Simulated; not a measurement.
# Si2Y2Au2S2F2Tb2, PBE: a self-consistent calculation at fixed positions

Program: an electronic-structure code (development build), plane waves with its own PAW datasets. The cell is a stack of two films. It was generated, and needn't be a real material.

## Input

Lengths are in Å, energies in eV and positions fractional. Keys for the starting density, mixing and convergence are left out.

```yaml
crystal:
  lattice:
    - [4.142, -0.029572, -0.074678]
    - [-0.052528, 6.955004, -0.051184]
    - [-0.158971, -0.061341, 9.049936]
  atoms:
    - { symbol: Si, position: [0.585352, 0.166558, 0.396828] }
    - { symbol: Si, position: [0.588525, 0.667681, 0.084991] }
    - { symbol: "Y", position: [0.079562, 0.386226, 0.24278] }
    - { symbol: "Y", position: [0.084254, 0.896924, 0.245859] }
    - { symbol: Au, position: [0.585709, 0.625457, 0.402094] }
    - { symbol: Au, position: [0.585058, 0.129774, 0.077843] }
    - { symbol: S, position: [0.675826, 0.326983, 0.832763] }
    - { symbol: S, position: [0.167261, 0.619957, 0.631511] }
    - { symbol: F, position: [0.151841, 0.972623, 0.833192] }
    - { symbol: F, position: [0.664335, 0.972876, 0.637405] }
    - { symbol: Tb, position: [0.673537, 0.744499, 0.830287] }
    - { symbol: Tb, position: [0.165911, 0.19806, 0.633364] }
kpoints:
  mp_grid: { grid: [4, 3, 2], shift: [0.5, 0.0, 0.0] }
magnetization:
  spin_polarized: false
scf:
  occupations: { method: fermi_dirac }
  lower_state_search: "off"
hamiltonian:
  pseudopotentials: { kind: paw }
  xc: pbe
basis:
  ecutwfc: 420
```

## Result

- Free energy: -58574.8513 eV per cell, -4881.2376 eV per atom (its zero depends on the PAW datasets)
- Energy extrapolated to zero smearing: -58573.9912 eV per cell
- Valence electrons: 132
- k-points at the start of the run: 12
- Spin: not polarised

Electrons near each atom are the smooth valence density's integral over a sphere (radii in Å: Si 1.40, Y 1.40, Au 1.40, S 1.32, F 0.96, Tb 1.40). The spheres may overlap, only waves up to 11 Å⁻¹ are summed, and the values aren't ionic charges.

| Atom | Electrons |
|---|---|
| Si 1 | 3.17 |
| Si 2 | 3.27 |
| Y 3 | 8.84 |
| Y 4 | 8.83 |
| Au 5 | 17.75 |
| Au 6 | 17.77 |
| S 7 | 5.22 |
| S 8 | 5.22 |
| F 9 | 6.67 |
| F 10 | 6.68 |
| Tb 11 | 16.88 |
| Tb 12 | 16.76 |

Long-wave Fourier components of the smooth valence density, as its integral over the cell times exp(-iG·r), in electrons:

| h k l | d, Å | Re | Im |
|---|---|---|---|
| 0 0 1 | 9.045 | -3.19 | 6.23 |
| 0 1 0 | 6.954 | 11.9 | 1.33 |
| 0 1 -1 | 5.552 | 16.2 | -12.8 |
| 0 1 1 | 5.475 | 10.6 | 7.47 |
| 0 0 2 | 4.522 | -15.9 | -2.59 |
| 1 0 0 | 4.140 | -15.2 | 10.9 |
| 0 1 -2 | 3.817 | 32.1 | 12.9 |
| 1 0 -1 | 3.816 | -6.51 | 8.86 |
| 0 1 2 | 3.766 | -34.9 | -26.1 |
| 1 0 1 | 3.714 | -6.09 | 14.8 |
| 1 -1 0 | 3.581 | 20.2 | 6.37 |
| 1 1 0 | 3.534 | -15.1 | -13.2 |
| 0 2 0 | 3.477 | -13.6 | -22.4 |
| 1 -1 -1 | 3.357 | -13.4 | -26.0 |

This state isn't known to be the ground state.
